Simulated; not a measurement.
# Ir4Dy4Ge4, a composed functional: a self-consistent calculation at fixed positions

Program: an electronic-structure code (development build), plane waves with its own PAW datasets. The cell is a known structure type with other elements put in, then strained and with its atoms displaced. It was generated, and needn't be a real material.

## Input

Lengths are in Å, energies in eV and positions fractional. Keys for the starting density, mixing and convergence are left out.

```yaml
crystal:
  lattice:
    - [6.808538, -0.067072, 0.050756]
    - [-0.041255, 4.167297, 0.016872]
    - [0.055385, 0.029931, 7.320948]
  atoms:
    - { symbol: Ir, position: [0.151601, 0.251772, 0.058289] }
    - { symbol: Ir, position: [0.34473, 0.732836, 0.577149] }
    - { symbol: Ir, position: [0.651443, 0.2491, 0.439337] }
    - { symbol: Ir, position: [0.841346, 0.750055, 0.946453] }
    - { symbol: Dy, position: [0.01046, 0.240418, 0.695554] }
    - { symbol: Dy, position: [0.511587, 0.758964, 0.186849] }
    - { symbol: Dy, position: [0.509745, 0.263969, 0.819562] }
    - { symbol: Dy, position: [0.988282, 0.755417, 0.323788] }
    - { symbol: Ge, position: [0.266483, 0.251216, 0.375163] }
    - { symbol: Ge, position: [0.233307, 0.739354, 0.867711] }
    - { symbol: Ge, position: [0.75703, 0.266664, 0.135012] }
    - { symbol: Ge, position: [0.737909, 0.738414, 0.621701] }
kpoints:
  mp_grid: { grid: [3, 4, 3], shift: [0.0, 0.5, 0.0] }
magnetization:
  spin_polarized: false
scf:
  occupations: { method: gaussian, width: 0.0543 }
  lower_state_search: "off"
hamiltonian:
  pseudopotentials: { kind: paw }
  xc: { exchange: { rpbe: 0.61, slater: 0.39 }, correlation: pbe }
basis:
  ecutwfc: 420
```

## Result

- Free energy: -106212.4672 eV per cell, -8851.0389 eV per atom (its zero depends on the PAW datasets)
- Energy extrapolated to zero smearing: -106212.3276 eV per cell
- Valence electrons: 204
- k-points at the start of the run: 18
- Spin: not polarised

Electrons near each atom are the smooth valence density's integral over a sphere (radii in Å: Ir 1.40, Dy 1.40, Ge 1.40). The spheres may overlap, only waves up to 11 Å⁻¹ are summed, and the values aren't ionic charges.

| Atom | Electrons |
|---|---|
| Ir 1 | 16.09 |
| Ir 2 | 16.19 |
| Ir 3 | 16.20 |
| Ir 4 | 16.14 |
| Dy 5 | 18.12 |
| Dy 6 | 18.18 |
| Dy 7 | 18.13 |
| Dy 8 | 18.11 |
| Ge 9 | 13.34 |
| Ge 10 | 13.61 |
| Ge 11 | 13.57 |
| Ge 12 | 13.41 |

Long-wave Fourier components of the smooth valence density, as its integral over the cell times exp(-iG·r), in electrons:

| h k l | d, Å | Re | Im |
|---|---|---|---|
| 0 0 1 | 7.320 | 0.27 | 1.26 |
| 1 0 0 | 6.807 | -0.68 | 2.82 |
| 1 0 1 | 5.023 | 10.5 | 1.34 |
| 1 0 -1 | 4.948 | 0.32 | -0.28 |
| 0 1 0 | 4.167 | -3.34 | -0.02 |
| 0 0 2 | 3.660 | -7.89 | 1.11 |
| 0 1 1 | 3.634 | 3.36 | -3.67 |
| 0 1 -1 | 3.608 | -4.14 | 0.85 |
| 1 -1 0 | 3.586 | 4.73 | -0.71 |
| 1 1 0 | 3.523 | -0.07 | 0.84 |
| 2 0 0 | 3.404 | -2.37 | -4.73 |
| 1 0 2 | 3.244 | 14.7 | 2.77 |
| 1 -1 1 | 3.221 | 0.89 | 0.74 |
| 1 -1 -1 | 3.219 | 5.26 | 1.26 |

This state isn't known to be the ground state.
